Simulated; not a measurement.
# Ga2H2Sr, PBE: a self-consistent calculation at fixed positions

Program: an electronic-structure code (development build), plane waves with its own PAW datasets. The cell is strained, with displaced atoms. It was generated, and needn't be a real material.

## Input

Lengths are in Å, energies in eV and positions fractional. Keys for the starting density, mixing and convergence are left out.

```yaml
crystal:
  lattice:
    - [2.246792, 3.825238, 0.001094]
    - [-2.173596, 3.782978, -0.030946]
    - [0.03427, -0.018435, 4.750926]
  atoms:
    - { symbol: Ga, position: [0.343748, 0.328629, 0.476498] }
    - { symbol: Ga, position: [0.670407, 0.672229, 0.538141] }
    - { symbol: H, position: [0.327585, 0.328306, 0.102845] }
    - { symbol: H, position: [0.667842, 0.672134, 0.900421] }
    - { symbol: Sr, position: [0.980738, 0.011975, 0.989132] }
kpoints:
  mp_grid: { grid: [5, 5, 4], shift: [0.0, 0.5, 0.0] }
magnetization:
  spin_polarized: false
scf:
  occupations: { method: fermi_dirac }
  lower_state_search: "off"
hamiltonian:
  pseudopotentials: { kind: paw }
  xc: pbe
basis:
  ecutwfc: 420
```

## Result

- Free energy: -11144.0445 eV per cell, -2228.8089 eV per atom (its zero depends on the PAW datasets)
- Energy extrapolated to zero smearing: -11144.0395 eV per cell
- Valence electrons: 38
- k-points at the start of the run: 51
- Spin: not polarised

Electrons near each atom are the smooth valence density's integral over a sphere (radii in Å: Ga 1.40, H 0.66, Sr 1.40). The spheres may overlap, only waves up to 11 Å⁻¹ are summed, and the values aren't ionic charges.

| Atom | Electrons |
|---|---|
| Ga 1 | 12.19 |
| Ga 2 | 12.23 |
| H 3 | 0.65 |
| H 4 | 0.66 |
| Sr 5 | 8.02 |

Long-wave Fourier components of the smooth valence density, as its integral over the cell times exp(-iG·r), in electrons:

| h k l | d, Å | Re | Im |
|---|---|---|---|
| 0 0 1 | 4.750 | -13.4 | 1.46 |
| 1 0 0 | 3.854 | -5.54 | 1.19 |
| 1 1 0 | 3.804 | -5.44 | 0.75 |
| 0 1 0 | 3.790 | -4.56 | -0.42 |
| 1 0 1 | 3.006 | 9.47 | 0.30 |
| 0 1 -1 | 2.987 | 16.2 | -0.16 |
| 1 1 -1 | 2.981 | 9.29 | -0.14 |
| 1 0 -1 | 2.980 | 16.9 | 0.25 |
| 1 1 1 | 2.958 | 16.5 | -0.60 |
| 0 1 1 | 2.939 | 8.47 | -0.28 |
| 0 0 2 | 2.375 | 18.2 | -0.91 |
| 2 1 0 | 2.218 | 18.7 | -0.86 |
| 1 -1 0 | 2.210 | 18.7 | -0.05 |
| 1 2 0 | 2.181 | 18.5 | -0.80 |

This state isn't known to be the ground state.
